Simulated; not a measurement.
# O3MnLa, B3LYP: a self-consistent calculation at fixed positions

Program: an electronic-structure code (development build), plane waves with its own PAW datasets. The cell is a known structure type with other elements put in, at an estimated volume. It was generated, and needn't be a real material.

## Input

Lengths are in Å, energies in eV and positions fractional. Keys for the starting density, mixing and convergence are left out.

```yaml
crystal:
  lattice:
    - [3.957917, 0.0, 0.0]
    - [0.0, 3.957917, 0.0]
    - [0.0, 0.0, 3.957917]
  atoms:
    - { symbol: O, position: [0.5, 0.5, 0.0] }
    - { symbol: O, position: [0.0, 0.5, 0.5] }
    - { symbol: O, position: [0.5, 0.0, 0.5] }
    - { symbol: Mn, position: [0.5, 0.5, 0.5], spin: 4.5 }
    - { symbol: La, position: [0.0, 0.0, 0.0] }
kpoints:
  mp_grid: { grid: [3, 3, 3], shift: [0, 0, 0] }
magnetization:
  spin_polarized: true
scf:
  occupations: { method: fermi_dirac, width: 0.1104 }
hamiltonian:
  pseudopotentials: { kind: paw }
  xc: b3lyp
basis:
  ecutwfc: 420
```

## Result

The hybrid ran on the mesh above. Its free energy and density were then corrected to a 5×5×5 mesh, by adding the change that a BLYP run showed between the two meshes.

- Free energy: -11884.6896 eV per cell, -2376.9379 eV per atom (its zero depends on the PAW datasets)
- Valence electrons: 44
- k-points at the start of the run: 4
- Spin: collinear
- Total spin moment of the cell: about 4.2 μB

Electrons near each atom are the smooth valence density's integral over a sphere (radii in Å: O 0.95, Mn 1.40, La 1.40). The spheres may overlap, only waves up to 11 Å⁻¹ are summed, and the values aren't ionic charges. The spin moments are the program's own, from other spheres that don't overlap.

| Atom | Electrons | Spin moment, μB |
|---|---|---|
| O 1 | 5.74 | 0.01 |
| O 2 | 5.74 | 0.01 |
| O 3 | 5.74 | 0.01 |
| Mn 4 | 15.18 | 3.46 |
| La 5 | 7.98 | 0.01 |

Long-wave Fourier components of the smooth valence density, as its integral over the cell times exp(-iG·r), in electrons:

| h k l | d, Å | Re | Im |
|---|---|---|---|
| 0 0 1 | 3.958 | -11.2 | 0.00 |
| 0 1 0 | 3.958 | -11.2 | 0.00 |
| 1 0 0 | 3.958 | -11.2 | 0.00 |
| 0 1 1 | 2.799 | 8.97 | 0.00 |
| 0 1 -1 | 2.799 | 8.97 | 0.00 |
| 1 0 1 | 2.799 | 8.97 | 0.00 |
| 1 0 -1 | 2.799 | 8.97 | 0.00 |
| 1 1 0 | 2.799 | 8.97 | 0.00 |
| 1 -1 0 | 2.799 | 8.97 | 0.00 |
| 1 1 1 | 2.285 | 4.58 | 0.00 |
| 1 1 -1 | 2.285 | 4.58 | 0.00 |
| 1 -1 1 | 2.285 | 4.58 | 0.00 |
| 1 -1 -1 | 2.285 | 4.58 | 0.00 |
| 0 0 2 | 1.979 | 17.8 | 0.00 |

This state isn't known to be the ground state.
